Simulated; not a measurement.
# CuCd2P2O8, PBE: a self-consistent calculation at fixed positions

Program: an electronic-structure code (development build), plane waves with its own PAW datasets. The cell is strained, with displaced atoms. It was generated, and needn't be a real material.

## Input

Lengths are in Å, energies in eV and positions fractional. Keys for the starting density, mixing and convergence are left out.

```yaml
crystal:
  lattice:
    - [4.872813, -0.000105, -0.000187]
    - [1.945131, 5.323278, 0.000108]
    - [0.43665, 1.811624, 6.567156]
  atoms:
    - { symbol: Cu, position: [0.010642, 0.979619, 0.998641] }
    - { symbol: Cd, position: [0.306165, 0.289828, 0.314701] }
    - { symbol: Cd, position: [0.701564, 0.731129, 0.681561] }
    - { symbol: P, position: [0.3765, 0.322229, 0.791086] }
    - { symbol: P, position: [0.615917, 0.676551, 0.200156] }
    - { symbol: O, position: [0.80091, 0.383859, 0.331188] }
    - { symbol: O, position: [0.194651, 0.611201, 0.668557] }
    - { symbol: O, position: [0.307508, 0.676532, 0.167202] }
    - { symbol: O, position: [0.721769, 0.30471, 0.846796] }
    - { symbol: O, position: [0.240138, 0.228296, 0.98829] }
    - { symbol: O, position: [0.7638, 0.810631, 0.000726] }
    - { symbol: O, position: [0.353153, 0.138891, 0.659267] }
    - { symbol: O, position: [0.607566, 0.895624, 0.344013] }
kpoints:
  mp_grid: { grid: [4, 4, 3], shift: [0.5, 0.5, 0.5] }
magnetization:
  spin_polarized: false
scf:
  occupations: { method: fermi_dirac }
  lower_state_search: "off"
hamiltonian:
  pseudopotentials: { kind: paw }
  xc: pbe
basis:
  ecutwfc: 420
```

## Result

- Free energy: -29185.2842 eV per cell, -2245.0219 eV per atom (its zero depends on the PAW datasets)
- Energy extrapolated to zero smearing: -29185.2188 eV per cell
- Valence electrons: 117
- k-points at the start of the run: 24
- Spin: not polarised

Electrons near each atom are the smooth valence density's integral over a sphere (radii in Å: Cu 1.40, Cd 1.40, P 1.39, O 0.95). The spheres may overlap, only waves up to 11 Å⁻¹ are summed, and the values aren't ionic charges.

| Atom | Electrons |
|---|---|
| Cu 1 | 19.13 |
| Cd 2 | 18.69 |
| Cd 3 | 18.58 |
| P 4 | 8.75 |
| P 5 | 8.06 |
| O 6 | 5.73 |
| O 7 | 5.78 |
| O 8 | 5.91 |
| O 9 | 5.71 |
| O 10 | 5.91 |
| O 11 | 5.86 |
| O 12 | 5.83 |
| O 13 | 5.69 |

Long-wave Fourier components of the smooth valence density, as the integral over the cell of the density times exp(-iG·r), in electrons:

| h k l | d, Å | Re | Im |
|---|---|---|---|
| 0 0 1 | 6.567 | 10.7 | 0.25 |
| 0 1 0 | 5.132 | 5.86 | 0.90 |
| 0 1 1 | 4.694 | 2.60 | 3.30 |
| 1 0 0 | 4.574 | -4.19 | -1.59 |
| 1 1 0 | 4.194 | -19.0 | 4.39 |
| 1 1 1 | 3.880 | 28.6 | -0.90 |
| 1 0 -1 | 3.812 | 37.1 | -3.05 |
| 1 0 1 | 3.698 | 3.64 | 2.02 |
| 0 1 -1 | 3.605 | 32.2 | -0.60 |
| 0 0 2 | 3.284 | -10.4 | 0.71 |
| 1 1 -1 | 3.267 | 21.0 | 2.98 |
| 0 1 2 | 3.176 | 53.7 | 2.12 |
| 1 -1 0 | 2.953 | 37.0 | 0.35 |
| 1 -1 -1 | 2.888 | 7.35 | -3.33 |

This state isn't known to be the ground state.
